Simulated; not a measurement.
# YSi2Pt2, revPBE: a self-consistent calculation at fixed positions

Program: an electronic-structure code (development build), plane waves with its own PAW datasets. The cell matches entry 1538208 of the Crystallography Open Database, at 1.022 times its volume per atom.

## Input

Lengths are in Å, energies in eV and positions fractional. Keys for the starting density, mixing and convergence are left out.

```yaml
crystal:
  lattice:
    - [0.0, 4.190819, 0.0]
    - [4.190819, 0.0, 0.0]
    - [2.09541, 2.09541, -4.942378]
  atoms:
    - { symbol: "Y", position: [0.0, 0.0, 0.0] }
    - { symbol: Si, position: [0.375, 0.375, 0.25] }
    - { symbol: Si, position: [0.625, 0.625, 0.75] }
    - { symbol: Pt, position: [0.75, 0.25, 0.5] }
    - { symbol: Pt, position: [0.25, 0.75, 0.5] }
kpoints:
  mp_grid: { grid: [5, 5, 4], shift: [0.5, 0.5, 0.0] }
magnetization:
  spin_polarized: false
scf:
  occupations: { method: gaussian, width: 0.0562 }
  lower_state_search: "off"
hamiltonian:
  pseudopotentials: { kind: paw }
  xc: revpbe
basis:
  ecutwfc: 420
```

## Result

- Free energy: -30200.1955 eV per cell, -6040.0391 eV per atom (its zero depends on the PAW datasets)
- Energy extrapolated to zero smearing: -30200.1915 eV per cell
- Valence electrons: 55
- k-points at the start of the run: 33
- Spin: not polarised

Electrons near each atom are the smooth valence density's integral over a sphere (radii in Å: Y 1.40, Si 1.40, Pt 1.40). The spheres may overlap, only waves up to 11 Å⁻¹ are summed, and the values aren't ionic charges.

| Atom | Electrons |
|---|---|
| Y 1 | 8.81 |
| Si 2 | 3.83 |
| Si 3 | 3.83 |
| Pt 4 | 17.27 |
| Pt 5 | 17.27 |

Long-wave Fourier components of the smooth valence density, as its integral over the cell times exp(-iG·r), in electrons:

| h k l | d, Å | Re | Im |
|---|---|---|---|
| 0 0 1 | 4.942 | -21.6 | 0.00 |
| 0 1 0 | 3.858 | 4.07 | 0.00 |
| 0 1 1 | 3.858 | 4.07 | 0.00 |
| 1 0 0 | 3.858 | 4.07 | 0.00 |
| 1 0 1 | 3.858 | 4.07 | 0.00 |
| 1 1 1 | 2.963 | -14.3 | 0.00 |
| 1 -1 0 | 2.963 | -14.4 | 0.00 |
| 0 1 2 | 2.590 | 5.18 | 0.00 |
| 0 1 -1 | 2.590 | 5.17 | 0.00 |
| 1 0 2 | 2.590 | 5.18 | 0.00 |
| 1 0 -1 | 2.590 | 5.17 | 0.00 |
| 1 1 0 | 2.542 | 22.4 | 0.00 |
| 1 1 2 | 2.542 | 22.4 | 0.00 |
| 1 -1 1 | 2.542 | 22.4 | 0.00 |

This state isn't known to be the ground state.
